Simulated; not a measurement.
# Tb3FIn, PBE: a self-consistent calculation at fixed positions

Program: an electronic-structure code (development build), plane waves with its own PAW datasets. The cell is a known structure type with other elements put in, at an estimated volume. It was generated, and needn't be a real material.

## Input

Lengths are in Å, energies in eV and positions fractional. Keys for the starting density, mixing and convergence are left out.

```yaml
crystal:
  lattice:
    - [4.97183352, 0.0, 0.0]
    - [0.0, 4.97183352, 0.0]
    - [0.0, 0.0, 4.97183352]
  atoms:
    - { symbol: Tb, position: [0.5, 0.5, 0.0], spin: 6.0 }
    - { symbol: Tb, position: [0.0, 0.5, 0.5], spin: -6.0 }
    - { symbol: Tb, position: [0.5, 0.0, 0.5], spin: 6.0 }
    - { symbol: F, position: [0.5, 0.5, 0.5], spin: 0.0 }
    - { symbol: In, position: [0.0, 0.0, 0.0], spin: 0.0 }
kpoints:
  mp_grid: { grid: [4, 4, 4], shift: [0.0, 0.0, 0.0] }
magnetization:
  spin_polarized: true
scf:
  occupations: { method: fermi_dirac, width: 0.0158 }
hamiltonian:
  pseudopotentials: { kind: paw }
  xc: pbe
basis:
  ecutwfc: 420
```

## Result

- Free energy: -36240.0347 eV per cell, -7248.0069 eV per atom (its zero depends on the PAW datasets)
- Energy extrapolated to zero smearing: -36240.0301 eV per cell
- Valence electrons: 77
- k-points at the start of the run: 36 (the crystal's symmetry wasn't imposed)
- Spin: collinear
- Total spin moment of the cell: about 5.7 μB

Electrons near each atom are the smooth valence density's integral over a sphere (radii in Å: Tb 1.40, F 0.96, In 1.40). The spheres may overlap, only waves up to 11 Å⁻¹ are summed, and the values aren't ionic charges. The spin moments are the program's own, from other spheres that don't overlap.

| Atom | Electrons | Spin moment, μB |
|---|---|---|
| Tb 1 | 16.82 | 5.66 |
| Tb 2 | 16.82 | -5.72 |
| Tb 3 | 16.82 | 5.67 |
| F 4 | 6.73 | 0.00 |
| In 5 | 11.45 | -0.02 |

Long-wave Fourier components of the smooth valence density, as its integral over the cell times exp(-iG·r), in electrons:

| h k l | d, Å | Re | Im |
|---|---|---|---|
| 0 0 1 | 4.972 | -11.0 | 0.00 |
| 0 1 0 | 4.972 | -11.0 | 0.00 |
| 1 0 0 | 4.972 | -11.0 | 0.00 |
| 0 1 1 | 3.516 | 1.36 | 0.00 |
| 0 1 -1 | 3.516 | 1.36 | 0.00 |
| 1 0 1 | 3.516 | 1.37 | 0.00 |
| 1 0 -1 | 3.516 | 1.37 | 0.00 |
| 1 1 0 | 3.516 | 1.37 | 0.00 |
| 1 -1 0 | 3.516 | 1.37 | 0.00 |
| 1 1 1 | 2.870 | 35.4 | 0.00 |
| 1 1 -1 | 2.870 | 35.4 | 0.00 |
| 1 -1 1 | 2.870 | 35.4 | 0.00 |
| 1 -1 -1 | 2.870 | 35.4 | 0.00 |
| 0 0 2 | 2.486 | 40.5 | 0.00 |

A later search on this cell and these settings reached a state 2.3 meV per atom lower, so the state above isn't the ground state. An open f shell has many self-consistent states, and a run often ends in a higher one.
